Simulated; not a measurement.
# O8Cd2Mo2, PBE: a self-consistent calculation at fixed positions

Program: an electronic-structure code (development build), plane waves with its own PAW datasets. The cell matches entry 1542180 of the Crystallography Open Database, at 1.006 times its volume per atom.

## Input

Lengths are in Å, energies in eV and positions fractional. Keys for the starting density, mixing and convergence are left out.

```yaml
crystal:
  lattice:
    - [0.0, 5.180903, 0.0]
    - [5.180903, 0.0, 0.0]
    - [2.590452, 2.590452, -5.6068]
  atoms:
    - { symbol: O, position: [0.235, 0.345, 0.81] }
    - { symbol: O, position: [0.095, 0.205, 0.31] }
    - { symbol: O, position: [0.955, 0.845, 0.81] }
    - { symbol: O, position: [0.595, 0.485, 0.31] }
    - { symbol: O, position: [0.515, 0.905, 0.69] }
    - { symbol: O, position: [0.655, 0.045, 0.19] }
    - { symbol: O, position: [0.795, 0.405, 0.69] }
    - { symbol: O, position: [0.155, 0.765, 0.19] }
    - { symbol: Cd, position: [0.5, 0.5, 0.0] }
    - { symbol: Cd, position: [0.25, 0.75, 0.5] }
    - { symbol: Mo, position: [0.0, 0.0, 0.0] }
    - { symbol: Mo, position: [0.75, 0.25, 0.5] }
kpoints:
  mp_grid: { grid: [4, 4, 3], shift: [0.5, 0.5, 0.5] }
magnetization:
  spin_polarized: false
scf:
  occupations: { method: fermi_dirac }
  lower_state_search: "off"
hamiltonian:
  pseudopotentials: { kind: paw }
  xc: pbe
basis:
  ecutwfc: 420
```

## Result

- Free energy: -30960.9420 eV per cell, -2580.0785 eV per atom (its zero depends on the PAW datasets)
- Energy extrapolated to zero smearing: -30960.9420 eV per cell
- Valence electrons: 116
- k-points at the start of the run: 24
- Spin: not polarised

Electrons near each atom are the smooth valence density's integral over a sphere (radii in Å: O 0.95, Cd 1.40, Mo 1.40). The spheres may overlap, only waves up to 11 Å⁻¹ are summed, and the values aren't ionic charges.

| Atom | Electrons |
|---|---|
| O 1 | 5.69 |
| O 2 | 5.69 |
| O 3 | 5.69 |
| O 4 | 5.69 |
| O 5 | 5.69 |
| O 6 | 5.69 |
| O 7 | 5.69 |
| O 8 | 5.69 |
| Cd 9 | 18.58 |
| Cd 10 | 18.58 |
| Mo 11 | 13.79 |
| Mo 12 | 13.79 |

Long-wave Fourier components of the smooth valence density, as its integral over the cell times exp(-iG·r), in electrons:

| h k l | d, Å | Re | Im |
|---|---|---|---|
| 0 1 1 | 4.703 | -4.37 | -4.37 |
| 1 0 1 | 4.703 | -4.37 | 4.37 |
| 0 1 0 | 4.703 | -4.37 | 4.37 |
| 1 0 0 | 4.703 | -4.37 | -4.37 |
| 1 1 0 | 3.067 | 42.5 | 0.00 |
| 1 1 2 | 3.067 | 42.5 | 0.00 |
| 1 -1 1 | 3.067 | 42.5 | 0.00 |
| 1 -1 -1 | 3.067 | 42.5 | 0.00 |
| 0 1 -1 | 3.031 | -1.61 | -1.61 |
| 0 1 2 | 3.031 | -1.61 | 1.61 |
| 1 0 2 | 3.031 | -1.61 | -1.61 |
| 1 0 -1 | 3.031 | -1.61 | 1.61 |
| 0 0 2 | 2.803 | 14.8 | 0.00 |
| 0 2 1 | 2.591 | 18.0 | 0.00 |

This state isn't known to be the ground state.
